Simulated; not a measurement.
# Al4S8Cd2, a composed functional: a self-consistent calculation at fixed positions

Program: an electronic-structure code (development build), plane waves with its own PAW datasets. The cell is a known structure type with other elements put in, then strained and with its atoms displaced. It was generated, and needn't be a real material.

## Input

Lengths are in Å, energies in eV and positions fractional. Keys for the starting density, mixing and convergence are left out.

```yaml
crystal:
  lattice:
    - [0.025259, 5.247505, 5.24687]
    - [5.247313, 0.032547, 5.239581]
    - [5.258797, 5.2517, 0.021063]
  atoms:
    - { symbol: Al, position: [0.634742, 0.596349, 0.612053] }
    - { symbol: Al, position: [0.127678, 0.665427, 0.641626] }
    - { symbol: Al, position: [0.688717, 0.594559, 0.132996] }
    - { symbol: Al, position: [0.602435, 0.134236, 0.618598] }
    - { symbol: S, position: [0.378743, 0.386256, 0.382051] }
    - { symbol: S, position: [0.38139, 0.890008, 0.840415] }
    - { symbol: S, position: [0.342717, 0.401403, 0.825618] }
    - { symbol: S, position: [0.852672, 0.467214, 0.80408] }
    - { symbol: S, position: [0.846968, 0.392762, 0.38011] }
    - { symbol: S, position: [0.833753, 0.868709, 0.852396] }
    - { symbol: S, position: [0.338132, 0.784706, 0.435611] }
    - { symbol: S, position: [0.885343, 0.803061, 0.416026] }
    - { symbol: Cd, position: [0.985928, 0.961184, 0.033268] }
    - { symbol: Cd, position: [0.245376, 0.232462, 0.257756] }
kpoints:
  mp_grid: { grid: [3, 3, 3], shift: [0.0, 0.0, 0.0] }
magnetization:
  spin_polarized: false
scf:
  occupations: { method: fermi_dirac }
  lower_state_search: "off"
hamiltonian:
  pseudopotentials: { kind: paw }
  xc: { exchange: { slater: 0.87, pbe: 0.13 }, correlation: pbesol }
basis:
  ecutwfc: 420
```

## Result

- Free energy: -25123.7758 eV per cell, -1794.5554 eV per atom (its zero depends on the PAW datasets)
- Energy extrapolated to zero smearing: -25123.7721 eV per cell
- Valence electrons: 100
- k-points at the start of the run: 14
- Spin: not polarised

Electrons near each atom are the smooth valence density's integral over a sphere (radii in Å: Al 1.40, S 1.32, Cd 1.40). The spheres may overlap, only waves up to 11 Å⁻¹ are summed, and the values aren't ionic charges.

| Atom | Electrons |
|---|---|
| Al 1 | 2.32 |
| Al 2 | 3.38 |
| Al 3 | 2.19 |
| Al 4 | 2.02 |
| S 5 | 5.25 |
| S 6 | 5.26 |
| S 7 | 5.43 |
| S 8 | 5.36 |
| S 9 | 5.53 |
| S 10 | 5.45 |
| S 11 | 5.64 |
| S 12 | 5.39 |
| Cd 13 | 18.83 |
| Cd 14 | 18.74 |

Long-wave Fourier components of the smooth valence density, as its integral over the cell times exp(-iG·r), in electrons:

| h k l | d, Å | Re | Im |
|---|---|---|---|
| 1 1 1 | 6.076 | 9.74 | 13.3 |
| 0 0 1 | 6.043 | 7.28 | -12.8 |
| 1 0 0 | 6.037 | 15.4 | -13.0 |
| 0 1 0 | 6.026 | 9.84 | -4.92 |
| 0 1 1 | 5.240 | 1.24 | -0.35 |
| 1 0 1 | 5.233 | 0.13 | -2.05 |
| 1 1 0 | 5.233 | -2.34 | 4.50 |
| 1 1 2 | 3.716 | 31.1 | -1.27 |
| 2 1 1 | 3.710 | 29.3 | 7.26 |
| 1 2 1 | 3.708 | 30.8 | 7.67 |
| 1 0 -1 | 3.698 | 28.9 | 7.22 |
| 0 1 -1 | 3.690 | 32.7 | 6.44 |
| 1 -1 0 | 3.690 | 30.2 | -6.63 |
| 1 2 2 | 3.169 | 16.2 | -11.4 |

This state isn't known to be the ground state.
